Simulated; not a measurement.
# Sn6Br2SbI3, r2SCAN: a self-consistent calculation at fixed positions

Program: an electronic-structure code (development build), plane waves with its own PAW datasets. The cell is a slab in vacuum. It was generated, and needn't be a real material.

## Input

Lengths are in Å, energies in eV and positions fractional. Keys for the starting density, mixing and convergence are left out.

```yaml
crystal:
  lattice:
    - [7.389228, 0.0, 0.0]
    - [1.064214, -6.934612, 0.0]
    - [0.0, 0.0, 24.25404625]
  atoms:
    - { symbol: Sn, position: [0.690837, 0.865088, 0.64954301] }
    - { symbol: Sn, position: [0.30146, 0.308309, 0.3692464] }
    - { symbol: Sn, position: [0.220463, 0.853303, 0.35045699] }
    - { symbol: Sn, position: [0.774399, 0.143621, 0.36321164] }
    - { symbol: Br, position: [0.242905, 0.556569, 0.47721244] }
    - { symbol: Br, position: [0.747169, 0.614244, 0.54221115] }
    - { symbol: Sb, position: [0.50464, 0.001131, 0.35473871] }
    - { symbol: I, position: [0.216704, 0.77741, 0.56702325] }
    - { symbol: I, position: [0.769812, 0.385863, 0.46250565] }
    - { symbol: I, position: [0.999464, 0.091692, 0.50978017] }
    - { symbol: Sn, position: [0.462811, 0.218825, 0.57008086] }
    - { symbol: Sn, position: [0.513867, 0.9425, 0.45060372] }
kpoints:
  mp_grid: { grid: [3, 3, 1], shift: [0.5, 0.5, 0.0] }
magnetization:
  spin_polarized: false
scf:
  occupations: { method: fermi_dirac }
  lower_state_search: "off"
hamiltonian:
  pseudopotentials: { kind: paw }
  xc: r2scan
efield:
  axis: 3
  dipole_correction: true
basis:
  ecutwfc: 500
```

## Result

- Free energy: -70889.0485 eV per cell, -5907.4207 eV per atom (its zero depends on the PAW datasets)
- Energy extrapolated to zero smearing: -70888.9314 eV per cell
- Valence electrons: 164
- k-points at the start of the run: 5
- Spin: not polarised

Electrons near each atom are the smooth valence density's integral over a sphere (radii in Å: Sn 1.40, Br 1.40, Sb 1.40, I 1.40). The spheres may overlap, only waves up to 11 Å⁻¹ are summed, and the values aren't ionic charges.

| Atom | Electrons |
|---|---|
| Sn 1 | 11.93 |
| Sn 2 | 12.24 |
| Sn 3 | 12.20 |
| Sn 4 | 12.35 |
| Br 5 | 6.06 |
| Br 6 | 6.14 |
| Sb 7 | 13.86 |
| I 8 | 15.06 |
| I 9 | 15.15 |
| I 10 | 15.06 |
| Sn 11 | 11.91 |
| Sn 12 | 12.33 |

Long-wave Fourier components of the smooth valence density, as its integral over the cell times exp(-iG·r), in electrons:

| h k l | d, Å | Re | Im |
|---|---|---|---|
| 0 0 1 | 24.254 | -132 | -25.9 |
| 0 0 2 | 12.127 | 58.6 | 29.8 |
| 0 0 3 | 8.085 | 4.74 | -8.59 |
| 1 0 0 | 7.304 | -21.6 | -1.40 |
| 1 0 1 | 6.994 | 3.98 | 7.74 |
| 1 0 -1 | 6.994 | 22.8 | -6.13 |
| 0 1 0 | 6.935 | 39.8 | -7.20 |
| 0 1 1 | 6.667 | -43.8 | -2.72 |
| 0 1 -1 | 6.667 | -8.91 | 18.9 |
| 1 0 2 | 6.257 | 10.8 | -8.31 |
| 1 0 -2 | 6.257 | -0.28 | 10.6 |
| 0 0 4 | 6.064 | -23.6 | -20.1 |
| 0 1 2 | 6.020 | 21.3 | 2.75 |
| 0 1 -2 | 6.020 | -26.6 | -20.8 |

This state isn't known to be the ground state.
